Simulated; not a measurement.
# F6PtMn, PBE: a self-consistent calculation at fixed positions

Program: an electronic-structure code (development build), plane waves with its own PAW datasets. The cell is strained, with displaced atoms. It was generated, and needn't be a real material.

## Input

Lengths are in Å, energies in eV and positions fractional. Keys for the starting density, mixing and convergence are left out.

```yaml
crystal:
  lattice:
    - [5.233967, 0.021269, -0.026844]
    - [-2.598564, 4.388565, -0.026033]
    - [-0.037295, -2.975252, 4.74682]
  atoms:
    - { symbol: F, position: [0.244663, 0.890933, 0.732124] }
    - { symbol: F, position: [0.885802, 0.122773, 0.774949] }
    - { symbol: F, position: [0.648145, 0.498457, 0.757393] }
    - { symbol: F, position: [0.749921, 0.100961, 0.233381] }
    - { symbol: F, position: [0.128608, 0.885945, 0.251583] }
    - { symbol: F, position: [0.354107, 0.491684, 0.23964] }
    - { symbol: Pt, position: [0.01138, 0.010441, 0.007674] }
    - { symbol: Mn, position: [0.493684, 0.98969, 0.503613] }
kpoints:
  mp_grid: { grid: [4, 5, 4], shift: [0.5, 0.0, 0.5] }
magnetization:
  spin_polarized: false
scf:
  occupations: { method: fermi_dirac, width: 0.0727 }
  lower_state_search: "off"
hamiltonian:
  pseudopotentials: { kind: paw }
  xc: pbe
basis:
  ecutwfc: 420
```

## Result

- Free energy: -21266.6623 eV per cell, -2658.3328 eV per atom (its zero depends on the PAW datasets)
- Energy extrapolated to zero smearing: -21266.5762 eV per cell
- Valence electrons: 75
- k-points at the start of the run: 40
- Spin: not polarised

Electrons near each atom are the smooth valence density's integral over a sphere (radii in Å: F 0.96, Pt 1.40, Mn 1.40). The spheres may overlap, only waves up to 11 Å⁻¹ are summed, and the values aren't ionic charges.

| Atom | Electrons |
|---|---|
| F 1 | 6.72 |
| F 2 | 6.75 |
| F 3 | 6.72 |
| F 4 | 6.70 |
| F 5 | 6.72 |
| F 6 | 6.78 |
| Pt 7 | 17.62 |
| Mn 8 | 14.67 |

Long-wave Fourier components of the smooth valence density, as its integral over the cell times exp(-iG·r), in electrons:

| h k l | d, Å | Re | Im |
|---|---|---|---|
| 0 0 1 | 4.720 | 3.22 | -0.46 |
| 1 0 0 | 4.278 | 3.09 | -1.78 |
| 1 -1 0 | 4.273 | 2.43 | -0.06 |
| 0 1 -1 | 4.222 | 0.85 | -2.31 |
| 1 0 -1 | 3.838 | 30.2 | 1.74 |
| 1 -1 1 | 3.787 | 31.5 | 0.68 |
| 0 1 0 | 3.707 | 29.9 | -0.44 |
| 0 1 -2 | 2.782 | 13.3 | 1.91 |
| 1 -1 -1 | 2.777 | 14.0 | 2.43 |
| 1 0 1 | 2.761 | 14.7 | 1.11 |
| 2 -1 0 | 2.617 | 6.69 | -0.34 |
| 1 1 -1 | 2.567 | 3.85 | 0.79 |
| 1 -2 1 | 2.549 | 4.91 | 0.32 |
| 1 0 -2 | 2.419 | 0.29 | -1.41 |

This state isn't known to be the ground state.
